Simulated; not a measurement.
# Se3Ga2Cd, PBE: a self-consistent calculation at fixed positions

Program: an electronic-structure code (development build), plane waves with its own PAW datasets. The cell is a crystal's, with a point defect. It was generated, and needn't be a real material.

## Input

Lengths are in Å, energies in eV and positions fractional. Keys for the starting density, mixing and convergence are left out.

```yaml
crystal:
  lattice:
    - [-0.033155, 5.646881, -0.017324]
    - [5.57119, -0.033155, -0.030621]
    - [2.797623, 2.823047, -5.249987]
  atoms:
    - { symbol: Se, position: [0.624768, 0.125496, 0.252772] }
    - { symbol: Se, position: [0.873568, 0.901294, 0.772703] }
    - { symbol: Se, position: [0.127336, 0.59659, 0.300476] }
    - { symbol: Ga, position: [0.749916, 0.29183, 0.464424] }
    - { symbol: Ga, position: [0.511063, 0.514564, 0.99005] }
    - { symbol: Cd, position: [0.0257, 0.966893, 0.982468] }
kpoints:
  mp_grid: { grid: [4, 4, 4], shift: [0.5, 0.0, 0.5] }
magnetization:
  spin_polarized: false
scf:
  occupations: { method: fermi_dirac, width: 0.1331 }
  lower_state_search: "off"
hamiltonian:
  pseudopotentials: { kind: paw }
  xc: pbe
basis:
  ecutwfc: 420
```

## Result

- Free energy: -32226.6170 eV per cell, -5371.1028 eV per atom (its zero depends on the PAW datasets)
- Energy extrapolated to zero smearing: -32226.5779 eV per cell
- Valence electrons: 94
- k-points at the start of the run: 32
- Spin: not polarised

Electrons near each atom are the smooth valence density's integral over a sphere (radii in Å: Se 1.40, Ga 1.40, Cd 1.40). The spheres may overlap, only waves up to 11 Å⁻¹ are summed, and the values aren't ionic charges.

| Atom | Electrons |
|---|---|
| Se 1 | 15.13 |
| Se 2 | 15.61 |
| Se 3 | 15.20 |
| Ga 4 | 12.17 |
| Ga 5 | 12.01 |
| Cd 6 | 19.22 |

Long-wave Fourier components of the smooth valence density, as its integral over the cell times exp(-iG·r), in electrons:

| h k l | d, Å | Re | Im |
|---|---|---|---|
| 0 0 1 | 5.226 | 14.7 | -13.1 |
| 1 0 1 | 4.981 | -2.49 | 2.88 |
| 1 0 0 | 4.955 | 15.1 | 18.7 |
| 0 1 1 | 4.939 | 0.16 | 27.4 |
| 0 1 0 | 4.894 | 12.1 | -0.08 |
| 1 -1 0 | 3.989 | 2.28 | -3.55 |
| 1 1 1 | 3.942 | 28.3 | 3.47 |
| 1 -1 -1 | 3.176 | 36.1 | -39.7 |
| 1 1 2 | 3.166 | 21.4 | -26.5 |
| 1 -1 1 | 3.166 | 36.2 | 34.1 |
| 1 1 0 | 3.129 | 31.8 | 30.2 |
| 1 0 2 | 2.973 | -3.13 | 5.82 |
| 0 1 2 | 2.969 | -9.20 | -9.29 |
| 1 0 -1 | 2.957 | 8.22 | -15.5 |

This state isn't known to be the ground state.
